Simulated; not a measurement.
# Ni4Se4, LDA +U: a self-consistent calculation at fixed positions

Program: an electronic-structure code (development build), plane waves with its own PAW datasets. The cell is a known structure type with other elements put in, at an estimated volume. It was generated, and needn't be a real material.

## Input

Lengths are in Å, energies in eV and positions fractional. Keys for the starting density, mixing and convergence are left out.

```yaml
crystal:
  lattice:
    - [3.81654041, 6.61043963, 0.0]
    - [-1.9082702, 3.30521982, 0.0]
    - [0.0, 0.0, 6.26181124]
  atoms:
    - { symbol: Ni, position: [0.166665, 0.33334, 0.0], spin: 2.0 }
    - { symbol: Ni, position: [0.666665, 0.33334, 0.0], spin: 2.0 }
    - { symbol: Ni, position: [0.33333, 0.66667, 0.5], spin: -2.0 }
    - { symbol: Ni, position: [0.83333, 0.66667, 0.5], spin: -2.0 }
    - { symbol: Se, position: [0.166665, 0.33334, 0.385] }
    - { symbol: Se, position: [0.666665, 0.33334, 0.385] }
    - { symbol: Se, position: [0.33333, 0.66667, 0.885] }
    - { symbol: Se, position: [0.83333, 0.66667, 0.885] }
kpoints:
  mp_grid: { grid: [3, 5, 3], shift: [0.0, 0.5, 0.5] }
magnetization:
  spin_polarized: true
scf:
  occupations: { method: fermi_dirac }
hamiltonian:
  pseudopotentials: { kind: paw }
  xc: lda
  hubbard:
    projectors: all-electron-ortho-atomic
    sites:
      - { species: Ni, l: d, u_eff: 2.05 }
      - { species: Se, l: p, u_eff: 0.0 }
    v: [{ species: [Ni, Se], l: [d, p], v: 0.49, r_cut: 2.782 }]
basis:
  ecutwfc: 420
```

## Result

- Free energy: -44623.8519 eV per cell, -5577.9815 eV per atom (its zero depends on the PAW datasets)
- Energy extrapolated to zero smearing: -44623.6992 eV per cell
- Valence electrons: 136
- k-points at the start of the run: 23 (the crystal's symmetry wasn't imposed)
- Spin: collinear
- Total spin moment of the cell: about 0.0 μB

Electrons near each atom are the smooth valence density's integral over a sphere (radii in Å: Ni 1.38, Se 1.40). The spheres may overlap, only waves up to 11 Å⁻¹ are summed, and the values aren't ionic charges. The spin moments are the program's own, from other spheres that don't overlap.

| Atom | Electrons | Spin moment, μB |
|---|---|---|
| Ni 1 | 17.75 | 0.27 |
| Ni 2 | 17.75 | -0.27 |
| Ni 3 | 17.75 | -0.27 |
| Ni 4 | 17.75 | 0.27 |
| Se 5 | 15.10 | 0.02 |
| Se 6 | 15.10 | -0.02 |
| Se 7 | 15.10 | -0.02 |
| Se 8 | 15.10 | 0.02 |

Long-wave Fourier components of the smooth valence density, as the integral over the cell of the density times exp(-iG·r), in electrons:

| h k l | d, Å | Re | Im |
|---|---|---|---|
| 0 1 0 | 3.305 | -51.3 | 0.00 |
| 2 0 0 | 3.305 | -51.3 | 0.00 |
| 2 1 0 | 3.305 | -51.3 | 0.00 |
| 0 0 2 | 3.131 | 61.1 | 44.1 |
| 0 1 1 | 2.923 | -24.4 | -18.9 |
| 0 1 -1 | 2.923 | 24.4 | -18.9 |
| 2 0 1 | 2.923 | -24.4 | -18.9 |
| 2 0 -1 | 2.923 | 24.4 | -18.9 |
| 2 1 1 | 2.923 | 24.4 | 18.8 |
| 2 1 -1 | 2.923 | -24.4 | 18.8 |
| 0 1 2 | 2.273 | -25.4 | -17.4 |
| 0 1 -2 | 2.273 | -25.4 | 17.4 |
| 2 0 2 | 2.273 | -25.4 | -17.4 |
| 2 0 -2 | 2.273 | -25.4 | 17.4 |

This state isn't known to be the ground state.
